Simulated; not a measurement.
# Dy4Te4, BLYP: a self-consistent calculation at fixed positions

Program: an electronic-structure code (development build), plane waves with its own PAW datasets. The cell is strained, with displaced atoms. It was generated, and needn't be a real material.

## Input

Lengths are in Å, energies in eV and positions fractional. Keys for the starting density, mixing and convergence are left out.

```yaml
crystal:
  lattice:
    - [-6.097119, -0.028007, 0.004757]
    - [-0.004757, -0.047082, 6.101319]
    - [3.074188, 6.061423, 3.0012]
  atoms:
    - { symbol: Dy, position: [0.987387, 0.960379, 0.037487] }
    - { symbol: Dy, position: [0.514576, 0.490574, 0.990183] }
    - { symbol: Dy, position: [0.749303, 0.76246, 0.510627] }
    - { symbol: Dy, position: [0.296083, 0.234828, 0.507345] }
    - { symbol: Te, position: [0.690779, 0.210512, 0.448755] }
    - { symbol: Te, position: [0.148191, 0.813823, 0.44161] }
    - { symbol: Te, position: [0.03292, 0.552014, 0.950624] }
    - { symbol: Te, position: [0.509204, 0.005196, 0.996826] }
kpoints:
  mp_grid: { grid: [4, 4, 3], shift: [0.5, 0.5, 0.0] }
magnetization:
  spin_polarized: false
scf:
  occupations: { method: fermi_dirac }
  lower_state_search: "off"
hamiltonian:
  pseudopotentials: { kind: paw }
  xc: blyp
basis:
  ecutwfc: 420
```

## Result

- Free energy: -70491.3540 eV per cell, -8811.4193 eV per atom (its zero depends on the PAW datasets)
- Energy extrapolated to zero smearing: -70490.1508 eV per cell
- Valence electrons: 144
- k-points at the start of the run: 24
- Spin: not polarised

Electrons near each atom are the smooth valence density's integral over a sphere (radii in Å: Dy 1.40, Te 1.40). The spheres may overlap, only waves up to 11 Å⁻¹ are summed, and the values aren't ionic charges.

| Atom | Electrons |
|---|---|
| Dy 1 | 18.21 |
| Dy 2 | 18.03 |
| Dy 3 | 18.25 |
| Dy 4 | 18.07 |
| Te 5 | 14.54 |
| Te 6 | 14.56 |
| Te 7 | 14.44 |
| Te 8 | 14.41 |

Long-wave Fourier components of the smooth valence density, as its integral over the cell times exp(-iG·r), in electrons:

| h k l | d, Å | Re | Im |
|---|---|---|---|
| 0 0 1 | 6.070 | 0.51 | -5.89 |
| 0 1 0 | 5.485 | 11.8 | 6.47 |
| 1 0 -1 | 5.469 | 0.03 | 1.27 |
| 1 0 0 | 5.428 | -2.02 | 3.38 |
| 0 1 1 | 5.418 | -10.9 | -3.72 |
| 1 1 0 | 4.316 | -1.39 | 26.1 |
| 1 -1 -1 | 4.309 | -1.97 | 8.72 |
| 1 1 -1 | 3.547 | 15.1 | 11.6 |
| 1 -1 0 | 3.521 | 17.3 | -20.4 |
| 1 -1 -2 | 3.507 | 14.4 | 7.33 |
| 1 1 1 | 3.489 | 19.3 | -15.3 |
| 0 1 -1 | 3.397 | -8.23 | 15.0 |
| 1 0 -2 | 3.386 | -7.87 | 3.36 |
| 1 0 1 | 3.357 | 1.29 | -3.46 |

This state isn't known to be the ground state.
